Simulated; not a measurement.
# O8Tb2As2, a composed functional: a self-consistent calculation at fixed positions

Program: an electronic-structure code (development build), plane waves with its own PAW datasets. The cell is a slab in vacuum. It was generated, and needn't be a real material.

## Input

Lengths are in Å, energies in eV and positions fractional. Keys for the starting density, mixing and convergence are left out.

```yaml
crystal:
  lattice:
    - [5.803398, 0.0, 0.0]
    - [-1.654522, 5.891481, 0.0]
    - [0.0, 0.0, 20.58691623]
  atoms:
    - { symbol: O, position: [0.126792, 0.894166, 0.53320859] }
    - { symbol: O, position: [0.329131, 0.667591, 0.45487681] }
    - { symbol: O, position: [0.486642, 0.780054, 0.56047707] }
    - { symbol: O, position: [0.127179, 0.430489, 0.55989707] }
    - { symbol: O, position: [0.828918, 0.122894, 0.45783931] }
    - { symbol: O, position: [0.654319, 0.3591, 0.54825983] }
    - { symbol: O, position: [0.436025, 0.257315, 0.42502149] }
    - { symbol: O, position: [0.801561, 0.625368, 0.43128705] }
    - { symbol: Tb, position: [0.060235, 0.940979, 0.4128836] }
    - { symbol: Tb, position: [0.896122, 0.091142, 0.5871164] }
    - { symbol: As, position: [0.257667, 0.665235, 0.52315687] }
    - { symbol: As, position: [0.65168, 0.303982, 0.47349373] }
kpoints:
  mp_grid: { grid: [3, 3, 1], shift: [0.5, 0.0, 0.0] }
magnetization:
  spin_polarized: false
scf:
  occupations: { method: fermi_dirac }
hamiltonian:
  pseudopotentials: { kind: paw }
  xc: { exchange: r2scan, correlation: pbe }
efield:
  axis: 3
  dipole_correction: true
  amplitude: 0.162
basis:
  ecutwfc: 500
```

## Result

- Free energy: -34175.3725 eV per cell, -2847.9477 eV per atom (its zero depends on the PAW datasets)
- Energy extrapolated to zero smearing: -34175.3223 eV per cell
- Valence electrons: 116
- k-points at the start of the run: 5
- Spin: not polarised

Electrons near each atom are the smooth valence density's integral over a sphere (radii in Å: O 0.95, Tb 1.40, As 1.40). The spheres may overlap, only waves up to 11 Å⁻¹ are summed, and the values aren't ionic charges.

| Atom | Electrons |
|---|---|
| O 1 | 5.77 |
| O 2 | 6.12 |
| O 3 | 6.01 |
| O 4 | 5.92 |
| O 5 | 5.81 |
| O 6 | 5.89 |
| O 7 | 5.92 |
| O 8 | 5.59 |
| Tb 9 | 16.74 |
| Tb 10 | 16.60 |
| As 11 | 18.62 |
| As 12 | 16.85 |

Long-wave Fourier components of the smooth valence density, as its integral over the cell times exp(-iG·r), in electrons:

| h k l | d, Å | Re | Im |
|---|---|---|---|
| 0 0 1 | 20.587 | -106 | -1.41 |
| 0 0 2 | 10.293 | 80.3 | 2.22 |
| 0 0 3 | 6.862 | -45.5 | -2.08 |
| 0 1 0 | 5.891 | 10.7 | -2.01 |
| 0 1 1 | 5.664 | -4.93 | 0.41 |
| 0 1 -1 | 5.664 | -10.0 | 2.54 |
| 1 0 0 | 5.587 | 14.3 | 0.57 |
| 1 0 1 | 5.392 | -13.0 | 0.89 |
| 1 0 -1 | 5.392 | -9.16 | -0.86 |
| 0 0 4 | 5.147 | 11.1 | 1.00 |
| 0 1 2 | 5.113 | -4.06 | 1.86 |
| 0 1 -2 | 5.113 | 2.58 | -2.02 |
| 1 0 2 | 4.910 | 4.72 | -3.29 |
| 1 0 -2 | 4.910 | 0.75 | 0.24 |

This state isn't known to be the ground state.
